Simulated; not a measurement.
# Pb6U2, PBE: a self-consistent calculation at fixed positions

Program: an electronic-structure code (development build), plane waves with its own PAW datasets. The cell matches entry 1538056 of the Crystallography Open Database, at 1.022 times its volume per atom.

## Input

Lengths are in Å, energies in eV and positions fractional. Keys for the starting density, mixing and convergence are left out.

```yaml
crystal:
  lattice:
    - [4.81827472, 4.81827472, 0.0]
    - [4.81827472, -4.81827472, 0.0]
    - [0.0, 0.0, 4.81827472]
  atoms:
    - { symbol: Pb, position: [0.25, 0.75, 0.5] }
    - { symbol: Pb, position: [0.75, 0.25, 0.5] }
    - { symbol: Pb, position: [0.25, 0.25, 0.5] }
    - { symbol: Pb, position: [0.75, 0.75, 0.5] }
    - { symbol: Pb, position: [0.0, 0.5, 0.0] }
    - { symbol: Pb, position: [0.5, 0.0, 0.0] }
    - { symbol: U, position: [0.0, 0.0, 0.0] }
    - { symbol: U, position: [0.5, 0.5, 0.0] }
kpoints:
  mp_grid: { grid: [3, 3, 4], shift: [0.5, 0.5, 0.5] }
magnetization:
  spin_polarized: true
scf:
  occupations: { method: fermi_dirac }
hamiltonian:
  pseudopotentials: { kind: paw }
  xc: pbe
basis:
  ecutwfc: 420
```

## Result

- Free energy: -99618.7605 eV per cell, -12452.3451 eV per atom (its zero depends on the PAW datasets)
- Energy extrapolated to zero smearing: -99618.4862 eV per cell
- Valence electrons: 112
- k-points at the start of the run: 18 (the crystal's symmetry wasn't imposed)
- Spin: collinear
- Total spin moment of the cell: about 0.0 μB

Electrons near each atom are the smooth valence density's integral over a sphere (radii in Å: Pb 1.40, U 1.40). The spheres may overlap, only waves up to 11 Å⁻¹ are summed, and the values aren't ionic charges. The spin moments are the program's own, from other spheres that don't overlap.

| Atom | Electrons | Spin moment, μB |
|---|---|---|
| Pb 1 | 12.09 | 0.00 |
| Pb 2 | 12.09 | 0.00 |
| Pb 3 | 12.09 | 0.00 |
| Pb 4 | 12.09 | 0.00 |
| Pb 5 | 12.09 | 0.00 |
| Pb 6 | 12.09 | 0.00 |
| U 7 | 10.87 | -2.53 |
| U 8 | 10.87 | 2.53 |

Long-wave Fourier components of the smooth valence density, as the integral over the cell of the density times exp(-iG·r), in electrons:

| h k l | d, Å | Re | Im |
|---|---|---|---|
| 0 0 1 | 4.818 | -2.51 | 0.00 |
| 1 1 0 | 4.818 | -2.48 | 0.00 |
| 1 -1 0 | 4.818 | -2.48 | 0.00 |
| 0 2 0 | 3.407 | -3.83 | 0.00 |
| 1 1 1 | 3.407 | -3.83 | 0.00 |
| 1 1 -1 | 3.407 | -3.83 | 0.00 |
| 1 -1 1 | 3.407 | -3.83 | 0.00 |
| 1 -1 -1 | 3.407 | -3.83 | 0.00 |
| 2 0 0 | 3.407 | -3.83 | 0.00 |
| 0 2 1 | 2.782 | 50.8 | 0.00 |
| 0 2 -1 | 2.782 | 50.8 | 0.00 |
| 2 0 1 | 2.782 | 50.8 | 0.00 |
| 2 0 -1 | 2.782 | 50.8 | 0.00 |
| 0 0 2 | 2.409 | 41.4 | 0.00 |

This state isn't known to be the ground state. An open f shell has many self-consistent states, and a run often ends in a higher one.
